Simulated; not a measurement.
# S4SnCdCu2, r2SCAN with spin-orbit coupling: a self-consistent calculation at fixed positions

Program: an electronic-structure code (development build), plane waves with its own PAW datasets. The cell is a known structure type with other elements put in, then strained and with its atoms displaced. It was generated, and needn't be a real material.

## Input

Lengths are in Å, energies in eV and positions fractional. Keys for the starting density, mixing and convergence are left out.

```yaml
crystal:
  lattice:
    - [0.035365, 5.450608, -0.013584]
    - [5.45908, 0.035365, 0.03002]
    - [2.717881, 2.756264, -5.29066]
  atoms:
    - { symbol: S, position: [0.39989, 0.395818, 0.724578] }
    - { symbol: S, position: [0.591363, 0.124683, 0.279745] }
    - { symbol: S, position: [0.877397, 0.877096, 0.722218] }
    - { symbol: S, position: [0.120221, 0.598589, 0.278826] }
    - { symbol: Sn, position: [0.499793, 0.503956, 0.998895] }
    - { symbol: Cd, position: [0.998716, 0.998924, 0.002118] }
    - { symbol: Cu, position: [0.751252, 0.250433, 0.502626], spin: 1, spin_axis: [0.41459, 0.42045, -0.80705] }
    - { symbol: Cu, position: [0.24642, 0.747691, 0.495134], spin: 1, spin_axis: [0.41459, 0.42045, -0.80705] }
kpoints:
  mp_grid: { grid: [4, 4, 4], shift: [0.5, 0.0, 0.0] }
magnetization:
  noncollinear: true
  spin_orbit: true
scf:
  occupations: { method: fermi_dirac, width: 0.1316 }
hamiltonian:
  pseudopotentials: { kind: paw_fr }
  xc: r2scan
basis:
  ecutwfc: 500
```

## Result

- Free energy: -31173.6299 eV per cell, -3896.7037 eV per atom (its zero depends on the PAW datasets)
- Energy extrapolated to zero smearing: -31173.6286 eV per cell
- Valence electrons: 96
- k-points at the start of the run: 64
- Spin: spinor wavefunctions, with every site's spin moment under 0.01 μB

Electrons near each atom are the smooth valence density's integral over a sphere (radii in Å: S 1.32, Sn 1.40, Cd 1.40, Cu 1.40). The spheres may overlap, only waves up to 11 Å⁻¹ are summed, and the values aren't ionic charges.

| Atom | Electrons |
|---|---|
| S 1 | 5.55 |
| S 2 | 5.54 |
| S 3 | 5.56 |
| S 4 | 5.59 |
| Sn 5 | 12.55 |
| Cd 6 | 18.84 |
| Cu 7 | 18.95 |
| Cu 8 | 18.94 |

Long-wave Fourier components of the smooth valence density, as its integral over the cell times exp(-iG·r), in electrons:

| h k l | d, Å | Re | Im |
|---|---|---|---|
| 0 0 1 | 5.299 | -9.21 | -0.37 |
| 0 1 0 | 4.875 | 4.85 | 0.22 |
| 1 0 1 | 4.857 | 3.67 | -0.14 |
| 1 0 0 | 4.837 | 5.55 | -0.03 |
| 0 1 1 | 4.831 | 6.19 | 0.22 |
| 1 1 1 | 3.882 | -6.90 | -0.70 |
| 1 -1 0 | 3.832 | -6.93 | -0.14 |
| 1 1 0 | 3.138 | 51.7 | 11.6 |
| 1 1 2 | 3.125 | 51.9 | -10.6 |
| 1 -1 1 | 3.122 | 51.8 | 11.5 |
| 1 -1 -1 | 3.088 | 51.7 | -10.6 |
| 0 1 -1 | 2.981 | 5.57 | 0.46 |
| 1 0 2 | 2.971 | 7.98 | -0.33 |
| 1 0 -1 | 2.957 | 6.35 | 0.27 |

This state isn't known to be the ground state.
